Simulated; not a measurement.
# I2Se6, r2SCAN with spin-orbit coupling: a self-consistent calculation at fixed positions

Program: an electronic-structure code (development build), plane waves with its own PAW datasets. The cell is a known structure type with other elements put in, at an estimated volume. It was generated, and needn't be a real material.

## Input

Lengths are in Å, energies in eV and positions fractional. Keys for the starting density, mixing and convergence are left out.

```yaml
crystal:
  lattice:
    - [5.40552, 0.0, 0.0]
    - [0.872718, 5.567986, 0.0]
    - [1.683666, 2.370194, 7.787402]
  atoms:
    - { symbol: I, position: [0.18252, 0.5015, 0.18682] }
    - { symbol: I, position: [0.81748, 0.4985, 0.81318] }
    - { symbol: Se, position: [0.86782, 0.2046, 0.14231] }
    - { symbol: Se, position: [0.13218, 0.7954, 0.85769] }
    - { symbol: Se, position: [0.21597, 0.22789, 0.46191] }
    - { symbol: Se, position: [0.78403, 0.77211, 0.53809] }
    - { symbol: Se, position: [0.45999, 0.77374, 0.20641] }
    - { symbol: Se, position: [0.54001, 0.22626, 0.79359] }
kpoints:
  mp_grid: { grid: [4, 4, 3], shift: [0.0, 0.0, 0.5] }
magnetization:
  noncollinear: true
  spin_orbit: true
scf:
  occupations: { method: fermi_dirac }
hamiltonian:
  pseudopotentials: { kind: paw_fr }
  xc: r2scan
basis:
  ecutwfc: 500
```

## Result

- Free energy: -47872.7798 eV per cell, -5984.0975 eV per atom (its zero depends on the PAW datasets)
- Energy extrapolated to zero smearing: -47872.6176 eV per cell
- Valence electrons: 130
- k-points at the start of the run: 26
- Spin: spinor wavefunctions, with every site's spin moment under 0.01 μB

Electrons near each atom are the smooth valence density's integral over a sphere (radii in Å: I 1.40, Se 1.40). The spheres may overlap, only waves up to 11 Å⁻¹ are summed, and the values aren't ionic charges.

| Atom | Electrons |
|---|---|
| I 1 | 15.23 |
| I 2 | 15.23 |
| Se 3 | 14.84 |
| Se 4 | 14.84 |
| Se 5 | 14.91 |
| Se 6 | 14.91 |
| Se 7 | 14.91 |
| Se 8 | 14.91 |

Long-wave Fourier components of the smooth valence density, as its integral over the cell times exp(-iG·r), in electrons:

| h k l | d, Å | Re | Im |
|---|---|---|---|
| 0 0 1 | 7.787 | 9.63 | 0.00 |
| 0 1 0 | 5.327 | -11.9 | 0.00 |
| 1 0 0 | 5.268 | 9.09 | 0.00 |
| 0 1 1 | 5.151 | -8.94 | 0.00 |
| 1 0 1 | 4.739 | -16.5 | 0.00 |
| 1 1 1 | 4.127 | 19.9 | 0.00 |
| 1 0 -1 | 4.064 | 20.8 | 0.00 |
| 1 1 0 | 3.945 | -7.99 | 0.00 |
| 0 1 -1 | 3.899 | -6.51 | 0.00 |
| 0 0 2 | 3.894 | -21.2 | 0.00 |
| 0 1 2 | 3.698 | 15.7 | 0.00 |
| 1 -1 0 | 3.574 | -7.42 | 0.00 |
| 1 0 2 | 3.410 | 24.0 | 0.00 |
| 1 1 2 | 3.407 | -23.9 | 0.00 |

This state isn't known to be the ground state.
